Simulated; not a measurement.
# VF4, PBE0: a self-consistent calculation at fixed positions

Program: an electronic-structure code (development build), plane waves with its own PAW datasets. The cell is a known structure type with other elements put in, then strained and with its atoms displaced. It was generated, and needn't be a real material.

## Input

Lengths are in Å, energies in eV and positions fractional. Keys for the starting density, mixing and convergence are left out.

```yaml
crystal:
  lattice:
    - [-0.005896, 3.879724, 0.019837]
    - [3.852029, -0.005896, 0.021187]
    - [1.901984, 1.917174, -3.810518]
  atoms:
    - { symbol: V, position: [0.020006, 0.956665, 0.016166], spin: 2.0 }
    - { symbol: F, position: [0.539031, 0.054186, 0.941669] }
    - { symbol: F, position: [0.977422, 0.478199, 0.013643] }
    - { symbol: F, position: [0.231889, 0.254205, 0.540819] }
    - { symbol: F, position: [0.753844, 0.745206, 0.491456] }
kpoints:
  mp_grid: { grid: [5, 5, 5], shift: [0, 0, 0] }
magnetization:
  spin_polarized: true
scf:
  occupations: { method: fermi_dirac }
hamiltonian:
  pseudopotentials: { kind: paw }
  xc: pbe0
basis:
  ecutwfc: 420
```

## Result

- Free energy: -6147.0471 eV per cell, -1229.4094 eV per atom (its zero depends on the PAW datasets)
- Energy extrapolated to zero smearing: -6147.0471 eV per cell
- Valence electrons: 41
- k-points at the start of the run: 63
- Spin: collinear
- Total spin moment of the cell: about 1.0 μB

Electrons near each atom are the smooth valence density's integral over a sphere (radii in Å: V 1.40, F 0.96). The spheres may overlap, only waves up to 11 Å⁻¹ are summed, and the values aren't ionic charges. The spin moments are the program's own, from other spheres that don't overlap.

| Atom | Electrons | Spin moment, μB |
|---|---|---|
| V 1 | 13.02 | 0.82 |
| F 2 | 6.76 | 0.02 |
| F 3 | 6.78 | 0.03 |
| F 4 | 6.70 | -0.04 |
| F 5 | 6.69 | -0.04 |

Long-wave Fourier components of the smooth valence density, as the integral over the cell of the density times exp(-iG·r), in electrons:

| h k l | d, Å | Re | Im |
|---|---|---|---|
| 0 0 1 | 3.831 | 8.87 | 1.94 |
| 1 0 0 | 3.476 | 9.57 | 1.18 |
| 0 1 0 | 3.457 | 7.78 | -0.43 |
| 1 0 1 | 3.447 | 9.50 | -2.39 |
| 0 1 1 | 3.426 | 10.6 | 1.13 |
| 1 -1 0 | 2.738 | 6.82 | -3.01 |
| 1 1 1 | 2.729 | 7.55 | -0.09 |
| 1 1 0 | 2.239 | -10.7 | 1.75 |
| 1 -1 1 | 2.228 | -11.7 | -4.14 |
| 1 -1 -1 | 2.227 | -11.2 | -2.31 |
| 1 1 2 | 2.207 | -10.9 | -0.15 |
| 1 0 -1 | 2.143 | 4.75 | 2.98 |
| 0 1 -1 | 2.139 | 3.56 | -1.59 |
| 1 0 2 | 2.123 | 4.08 | -3.75 |

This state isn't known to be the ground state. A hybrid can settle in a wrong state on a partly filled d or f shell, so these values are doubtful.
